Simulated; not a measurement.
# Bi2, PBE with spin-orbit coupling: a self-consistent calculation at fixed positions

Program: an electronic-structure code (development build), plane waves with its own PAW datasets. The cell matches entry 5000215 of the Crystallography Open Database, at 1.021 times its volume per atom.

## Input

Lengths are in Å, energies in eV and positions fractional. Keys for the starting density, mixing and convergence are left out.

```yaml
crystal:
  lattice:
    - [2.28353654, 1.31839869, 3.96585089]
    - [-2.28353654, 1.31839869, 3.96585089]
    - [0.0, -2.63679738, 3.96585089]
  atoms:
    - { symbol: Bi, position: [0.234, 0.234, 0.234] }
    - { symbol: Bi, position: [0.766, 0.766, 0.766] }
kpoints:
  mp_grid: { grid: [5, 5, 5], shift: [0.0, 0.0, 0.0] }
magnetization:
  noncollinear: true
  spin_orbit: true
scf:
  occupations: { method: fermi_dirac }
hamiltonian:
  pseudopotentials: { kind: paw_fr }
  xc: pbe
basis:
  ecutwfc: 420
```

## Result

- Free energy: -24876.8756 eV per cell, -12438.4378 eV per atom (its zero depends on the PAW datasets)
- Energy extrapolated to zero smearing: -24876.8679 eV per cell
- Valence electrons: 30
- k-points at the start of the run: 19
- Spin: spinor wavefunctions, with every site's spin moment under 0.01 μB

Electrons near each atom are the smooth valence density's integral over a sphere (radii in Å: Bi 1.40). The spheres may overlap, only waves up to 11 Å⁻¹ are summed, and the values aren't ionic charges.

| Atom | Electrons |
|---|---|
| Bi 1 | 12.85 |
| Bi 2 | 12.85 |

Long-wave Fourier components of the smooth valence density, as its integral over the cell times exp(-iG·r), in electrons:

| h k l | d, Å | Re | Im |
|---|---|---|---|
| 1 1 1 | 3.966 | -6.03 | 0.00 |
| 0 0 1 | 3.753 | 1.96 | 0.00 |
| 0 1 0 | 3.753 | 1.96 | 0.00 |
| 1 0 0 | 3.753 | 1.96 | 0.00 |
| 1 1 0 | 3.294 | -17.0 | 0.00 |
| 0 1 1 | 3.294 | -17.0 | 0.00 |
| 1 0 1 | 3.294 | -17.0 | 0.00 |
| 1 1 2 | 2.377 | 10.8 | 0.00 |
| 1 2 1 | 2.377 | 10.8 | 0.00 |
| 2 1 1 | 2.377 | 10.8 | 0.00 |
| 0 1 -1 | 2.284 | 11.0 | 0.00 |
| 1 0 -1 | 2.284 | 11.0 | 0.00 |
| 1 -1 0 | 2.284 | 11.0 | 0.00 |
| 1 2 2 | 2.039 | 4.36 | 0.00 |

This state isn't known to be the ground state.
